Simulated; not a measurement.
# LaVPt, PBE: a self-consistent calculation at fixed positions

Program: an electronic-structure code (development build), plane waves with its own PAW datasets. The cell is a known structure type with other elements put in, then strained and with its atoms displaced. It was generated, and needn't be a real material.

## Input

Lengths are in Å, energies in eV and positions fractional. Keys for the starting density, mixing and convergence are left out.

```yaml
crystal:
  lattice:
    - [-0.060346, 3.036566, 3.026298]
    - [3.201251, -0.077732, 3.043684]
    - [3.20595, 3.058651, -0.082432]
  atoms:
    - { symbol: La, position: [0.500538, 0.489121, 0.506086] }
    - { symbol: V, position: [0.986626, 0.008471, 0.993994] }
    - { symbol: Pt, position: [0.250323, 0.246585, 0.246159] }
kpoints:
  mp_grid: { grid: [5, 5, 5], shift: [0.5, 0.0, 0.0] }
magnetization:
  spin_polarized: false
scf:
  occupations: { method: fermi_dirac }
  lower_state_search: "off"
hamiltonian:
  pseudopotentials: { kind: paw }
  xc: pbe
basis:
  ecutwfc: 420
```

## Result

- Free energy: -21684.3549 eV per cell, -7228.1183 eV per atom (its zero depends on the PAW datasets)
- Energy extrapolated to zero smearing: -21684.2469 eV per cell
- Valence electrons: 42
- k-points at the start of the run: 63
- Spin: not polarised

Electrons near each atom are the smooth valence density's integral over a sphere (radii in Å: La 1.40, V 1.40, Pt 1.40). The spheres may overlap, only waves up to 11 Å⁻¹ are summed, and the values aren't ionic charges.

| Atom | Electrons |
|---|---|
| La 1 | 8.65 |
| V 2 | 12.12 |
| Pt 3 | 17.38 |

Long-wave Fourier components of the smooth valence density, as its integral over the cell times exp(-iG·r), in electrons:

| h k l | d, Å | Re | Im |
|---|---|---|---|
| 0 0 1 | 3.657 | 4.29 | -12.1 |
| 0 1 0 | 3.650 | 4.26 | -13.6 |
| 1 0 0 | 3.618 | 3.95 | -11.8 |
| 1 1 1 | 3.528 | 3.49 | 12.9 |
| 0 1 1 | 3.233 | 1.75 | -0.54 |
| 1 0 1 | 3.085 | 1.52 | 0.62 |
| 1 1 0 | 3.075 | 1.56 | 0.32 |
| 1 -1 0 | 2.252 | 16.2 | 0.56 |
| 1 0 -1 | 2.252 | 16.3 | 0.18 |
| 0 1 -1 | 2.214 | 15.8 | -0.39 |
| 1 1 2 | 2.212 | 15.8 | 1.15 |
| 1 2 1 | 2.205 | 15.8 | 0.76 |
| 2 1 1 | 2.143 | 15.0 | 1.27 |
| 1 -1 -1 | 1.947 | 4.59 | 6.54 |

This state isn't known to be the ground state.
